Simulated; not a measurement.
# P7AsCu4Y4, r2SCAN: a self-consistent calculation at fixed positions

Program: an electronic-structure code (development build), plane waves with its own PAW datasets. The cell is a crystal's, with a point defect. It was generated, and needn't be a real material.

## Input

Lengths are in Å, energies in eV and positions fractional. Keys for the starting density, mixing and convergence are left out.

```yaml
crystal:
  lattice:
    - [5.312773, 5.423542, 0.029141]
    - [2.721186, -2.775878, -0.083343]
    - [0.126022, -0.177506, -9.792098]
  atoms:
    - { symbol: P, position: [0.135625, 0.238152, 0.004916] }
    - { symbol: As, position: [0.62363, 0.237499, 0.99291] }
    - { symbol: P, position: [0.380173, 0.732584, 0.995429] }
    - { symbol: P, position: [0.881128, 0.750974, 0.012897] }
    - { symbol: Cu, position: [0.141584, 0.255576, 0.483203], spin: 1.0 }
    - { symbol: Cu, position: [0.61785, 0.229272, 0.482813], spin: 1.0 }
    - { symbol: Cu, position: [0.369765, 0.73166, 0.507825], spin: 1.0 }
    - { symbol: Cu, position: [0.857229, 0.768133, 0.499443], spin: 1.0 }
    - { symbol: "Y", position: [0.118632, 0.764355, 0.748591] }
    - { symbol: "Y", position: [0.614898, 0.729561, 0.781184] }
    - { symbol: "Y", position: [0.385678, 0.228281, 0.229295] }
    - { symbol: "Y", position: [0.880678, 0.260357, 0.243362] }
    - { symbol: P, position: [0.112535, 0.769001, 0.340239] }
    - { symbol: P, position: [0.615638, 0.770883, 0.348327] }
    - { symbol: P, position: [0.383852, 0.237113, 0.657205] }
    - { symbol: P, position: [0.883271, 0.268157, 0.658462] }
kpoints:
  mp_grid: { grid: [3, 5, 2], shift: [0.0, 0.0, 0.5] }
magnetization:
  spin_polarized: true
scf:
  occupations: { method: fermi_dirac }
hamiltonian:
  pseudopotentials: { kind: paw }
  xc: r2scan
total_charge: 2
basis:
  ecutwfc: 500
```

## Result

- Free energy: -52179.1756 eV per cell, -3261.1985 eV per atom (its zero depends on the PAW datasets)
- Energy extrapolated to zero smearing: -52179.0668 eV per cell
- Valence electrons: 168
- k-points at the start of the run: 15
- Spin: collinear, with every site's spin moment under 0.01 μB

Electrons near each atom are the smooth valence density's integral over a sphere (radii in Å: P 1.39, As 1.40, Cu 1.40, Y 1.40). The spheres may overlap, only waves up to 11 Å⁻¹ are summed, and the values aren't ionic charges.

| Atom | Electrons |
|---|---|
| P 1 | 4.20 |
| As 2 | 14.03 |
| P 3 | 4.34 |
| P 4 | 4.23 |
| Cu 5 | 18.65 |
| Cu 6 | 18.73 |
| Cu 7 | 18.70 |
| Cu 8 | 18.65 |
| Y 9 | 8.78 |
| Y 10 | 8.82 |
| Y 11 | 8.81 |
| Y 12 | 8.83 |
| P 13 | 4.62 |
| P 14 | 4.73 |
| P 15 | 4.63 |
| P 16 | 4.54 |

Long-wave Fourier components of the smooth valence density, as its integral over the cell times exp(-iG·r), in electrons:

| h k l | d, Å | Re | Im |
|---|---|---|---|
| 0 0 1 | 9.785 | -52.1 | -2.86 |
| 1 0 0 | 7.590 | -10.4 | 5.76 |
| 1 0 -1 | 6.018 | -6.62 | 9.06 |
| 1 0 1 | 5.978 | -5.09 | 6.63 |
| 0 0 2 | 4.893 | 53.7 | 6.48 |
| 1 0 -2 | 4.125 | -5.54 | 7.48 |
| 1 0 2 | 4.099 | -14.0 | 3.84 |
| 0 1 0 | 3.884 | 3.20 | -8.96 |
| 2 0 0 | 3.795 | -2.12 | -8.82 |
| 0 1 1 | 3.664 | -21.2 | -10.3 |
| 0 1 -1 | 3.557 | 18.7 | -7.21 |
| 2 0 -1 | 3.547 | -6.72 | -8.91 |
| 2 0 1 | 3.530 | 18.9 | -8.81 |
| 1 -1 0 | 3.486 | -3.84 | -3.90 |

This state isn't known to be the ground state.
